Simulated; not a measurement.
# Ni4O2F4, BLYP: a self-consistent calculation at fixed positions

Program: an electronic-structure code (development build), plane waves with its own PAW datasets. The cell is a known structure type with other elements put in, at an estimated volume. It was generated, and needn't be a real material.

## Input

Lengths are in Å, energies in eV and positions fractional. Keys for the starting density, mixing and convergence are left out.

```yaml
crystal:
  lattice:
    - [0.0, 4.01137816, 3.1170365]
    - [0.0, -4.01137816, 3.1170365]
    - [4.05147985, 0.0, -3.1170365]
  atoms:
    - { symbol: Ni, position: [0.0, 0.0, 0.0] }
    - { symbol: Ni, position: [0.5, 0.0, 0.5] }
    - { symbol: Ni, position: [0.5, 0.0, 0.0] }
    - { symbol: Ni, position: [0.5, 0.5, 0.5] }
    - { symbol: O, position: [0.375, 0.125, 0.25] }
    - { symbol: O, position: [0.625, 0.875, 0.75] }
    - { symbol: F, position: [0.074, 0.824, 0.648] }
    - { symbol: F, position: [0.676, 0.426, 0.852] }
    - { symbol: F, position: [0.926, 0.176, 0.352] }
    - { symbol: F, position: [0.324, 0.574, 0.148] }
kpoints:
  mp_grid: { grid: [4, 4, 5], shift: [0.5, 0.5, 0.0] }
magnetization:
  spin_polarized: false
scf:
  occupations: { method: gaussian, width: 0.2011 }
  lower_state_search: "off"
hamiltonian:
  pseudopotentials: { kind: paw }
  xc: blyp
basis:
  ecutwfc: 420
```

## Result

- Free energy: -27765.7649 eV per cell, -2776.5765 eV per atom (its zero depends on the PAW datasets)
- Energy extrapolated to zero smearing: -27765.7601 eV per cell
- Valence electrons: 112
- k-points at the start of the run: 26
- Spin: not polarised

Electrons near each atom are the smooth valence density's integral over a sphere (radii in Å: Ni 1.38, O 0.95, F 0.96). The spheres may overlap, only waves up to 11 Å⁻¹ are summed, and the values aren't ionic charges.

| Atom | Electrons |
|---|---|
| Ni 1 | 19.84 |
| Ni 2 | 19.84 |
| Ni 3 | 19.84 |
| Ni 4 | 19.84 |
| O 5 | 6.44 |
| O 6 | 6.44 |
| F 7 | 6.71 |
| F 8 | 6.71 |
| F 9 | 6.71 |
| F 10 | 6.71 |

Long-wave Fourier components of the smooth valence density, as its integral over the cell times exp(-iG·r), in electrons:

| h k l | d, Å | Re | Im |
|---|---|---|---|
| 0 1 0 | 4.207 | 32.2 | 0.00 |
| 0 1 -1 | 4.207 | 32.2 | 0.00 |
| 1 0 0 | 4.207 | -32.2 | 0.00 |
| 1 0 -1 | 4.207 | 32.2 | 0.00 |
| 1 -1 1 | 2.850 | 8.30 | 0.00 |
| 1 -1 -1 | 2.850 | -8.30 | 0.00 |
| 1 1 0 | 2.470 | 7.60 | 0.00 |
| 1 1 -2 | 2.470 | -7.61 | 0.00 |
| 0 2 -1 | 2.461 | 26.6 | 0.00 |
| 2 0 -1 | 2.461 | -26.6 | 0.00 |
| 0 1 1 | 2.368 | 7.71 | 0.00 |
| 0 1 -2 | 2.368 | 7.71 | 0.00 |
| 1 0 1 | 2.368 | 7.71 | 0.00 |
| 1 0 -2 | 2.368 | -7.71 | 0.00 |

This state isn't known to be the ground state.
